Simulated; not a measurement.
# Ni5Ho, PBE: a self-consistent calculation at fixed positions

Program: an electronic-structure code (development build), plane waves with its own PAW datasets. The cell is a known structure type with other elements put in, at an estimated volume. It was generated, and needn't be a real material.

## Input

Lengths are in Å, energies in eV and positions fractional. Keys for the starting density, mixing and convergence are left out.

```yaml
crystal:
  lattice:
    - [0.0, 3.348803, 3.348803]
    - [3.348803, 0.0, 3.348803]
    - [3.348803, 3.348803, 0.0]
  atoms:
    - { symbol: Ni, position: [0.25, 0.25, 0.25] }
    - { symbol: Ho, position: [0.0, 0.0, 0.0] }
    - { symbol: Ni, position: [0.625, 0.625, 0.625] }
    - { symbol: Ni, position: [0.125, 0.625, 0.625] }
    - { symbol: Ni, position: [0.625, 0.625, 0.125] }
    - { symbol: Ni, position: [0.625, 0.125, 0.625] }
kpoints:
  mp_grid: { grid: [5, 5, 5], shift: [0.0, 0.0, 0.0] }
magnetization:
  spin_polarized: false
scf:
  occupations: { method: gaussian, width: 0.0154 }
  lower_state_search: "off"
hamiltonian:
  pseudopotentials: { kind: paw }
  xc: pbe
basis:
  ecutwfc: 420
```

## Result

- Free energy: -40515.6687 eV per cell, -6752.6115 eV per atom (its zero depends on the PAW datasets)
- Energy extrapolated to zero smearing: -40515.6650 eV per cell
- Valence electrons: 111
- k-points at the start of the run: 10
- Spin: not polarised

Electrons near each atom are the smooth valence density's integral over a sphere (radii in Å: Ni 1.38, Ho 1.40). The spheres may overlap, only waves up to 11 Å⁻¹ are summed, and the values aren't ionic charges.

| Atom | Electrons |
|---|---|
| Ni 1 | 17.45 |
| Ho 2 | 19.22 |
| Ni 3 | 17.92 |
| Ni 4 | 17.92 |
| Ni 5 | 17.92 |
| Ni 6 | 17.92 |

Long-wave Fourier components of the smooth valence density, as the integral over the cell of the density times exp(-iG·r), in electrons:

| h k l | d, Å | Re | Im |
|---|---|---|---|
| 0 0 1 | 3.867 | -5.53 | 6.24 |
| 0 1 0 | 3.867 | -5.53 | 6.24 |
| 1 0 0 | 3.867 | -5.53 | 6.24 |
| 1 1 1 | 3.867 | -5.53 | -6.24 |
| 0 1 1 | 3.349 | 0.26 | 0.00 |
| 1 0 1 | 3.349 | 0.26 | 0.00 |
| 1 1 0 | 3.349 | 0.26 | 0.00 |
| 1 2 1 | 2.368 | 23.0 | 0.00 |
| 2 1 1 | 2.368 | 23.0 | 0.00 |
| 0 1 -1 | 2.368 | 23.0 | 0.00 |
| 1 0 -1 | 2.368 | 23.0 | 0.00 |
| 1 1 2 | 2.368 | 23.0 | 0.00 |
| 1 -1 0 | 2.368 | 23.0 | 0.00 |
| 0 1 2 | 2.019 | 24.3 | 25.4 |

This state isn't known to be the ground state. Spin polarisation was switched off, and a magnetic state may lie much lower.
